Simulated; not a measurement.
# Ag4Lu, a composed functional: a self-consistent calculation at fixed positions

Program: an electronic-structure code (development build), plane waves with its own PAW datasets. The cell is a known structure type with other elements put in, at an estimated volume, with no exact symmetry. It was generated, and needn't be a real material.

## Input

Lengths are in Å, energies in eV and positions fractional. Keys for the starting density, mixing and convergence are left out.

```yaml
crystal:
  lattice:
    - [-0.01268561, -0.0215974, 4.29811352]
    - [3.48025109, -3.39882554, 2.15620379]
    - [3.49736193, 3.40324977, -2.17655263]
  atoms:
    - { symbol: Ag, position: [0.376859, 0.804623, 0.602259] }
    - { symbol: Ag, position: [0.235231, 0.3851, 0.795733] }
    - { symbol: Ag, position: [0.592554, 0.199891, 0.401515] }
    - { symbol: Ag, position: [0.819297, 0.607514, 0.210149] }
    - { symbol: Lu, position: [0.994331, 0.0105, 0.003437] }
kpoints:
  mp_grid: { grid: [5, 4, 4], shift: [0.5, 0.5, 0.5] }
magnetization:
  spin_polarized: false
scf:
  occupations: { method: fermi_dirac }
  lower_state_search: "off"
hamiltonian:
  pseudopotentials: { kind: paw }
  xc: { exchange: r2scan, correlation: pbe }
basis:
  ecutwfc: 500
```

## Result

- Free energy: -45156.3763 eV per cell, -9031.2753 eV per atom (its zero depends on the PAW datasets)
- Energy extrapolated to zero smearing: -45156.3544 eV per cell
- Valence electrons: 101
- k-points at the start of the run: 40
- Spin: not polarised

Electrons near each atom are the smooth valence density's integral over a sphere (radii in Å: Ag 1.40, Lu 1.40). The spheres may overlap, only waves up to 11 Å⁻¹ are summed, and the values aren't ionic charges.

| Atom | Electrons |
|---|---|
| Ag 1 | 18.06 |
| Ag 2 | 18.06 |
| Ag 3 | 18.07 |
| Ag 4 | 18.05 |
| Lu 5 | 22.77 |

Long-wave Fourier components of the smooth valence density, as its integral over the cell times exp(-iG·r), in electrons:

| h k l | d, Å | Re | Im |
|---|---|---|---|
| 0 0 1 | 4.866 | 3.62 | -0.31 |
| 0 1 0 | 4.860 | 6.78 | -2.11 |
| 1 0 -1 | 3.669 | 1.88 | 5.66 |
| 1 1 0 | 3.650 | 5.40 | 3.69 |
| 1 1 -1 | 3.647 | 4.67 | -3.62 |
| 1 0 0 | 3.614 | 4.03 | -2.71 |
| 0 1 1 | 3.489 | 7.22 | -0.98 |
| 0 1 -1 | 3.390 | 3.78 | -1.79 |
| 1 0 -2 | 2.528 | 7.58 | 4.27 |
| 1 -1 -1 | 2.515 | 57.8 | 0.76 |
| 1 2 0 | 2.514 | 58.4 | -2.69 |
| 1 1 1 | 2.505 | 4.85 | 2.41 |
| 1 1 -2 | 2.502 | 58.2 | 0.08 |
| 1 2 -1 | 2.494 | 5.64 | -3.33 |

This state isn't known to be the ground state.
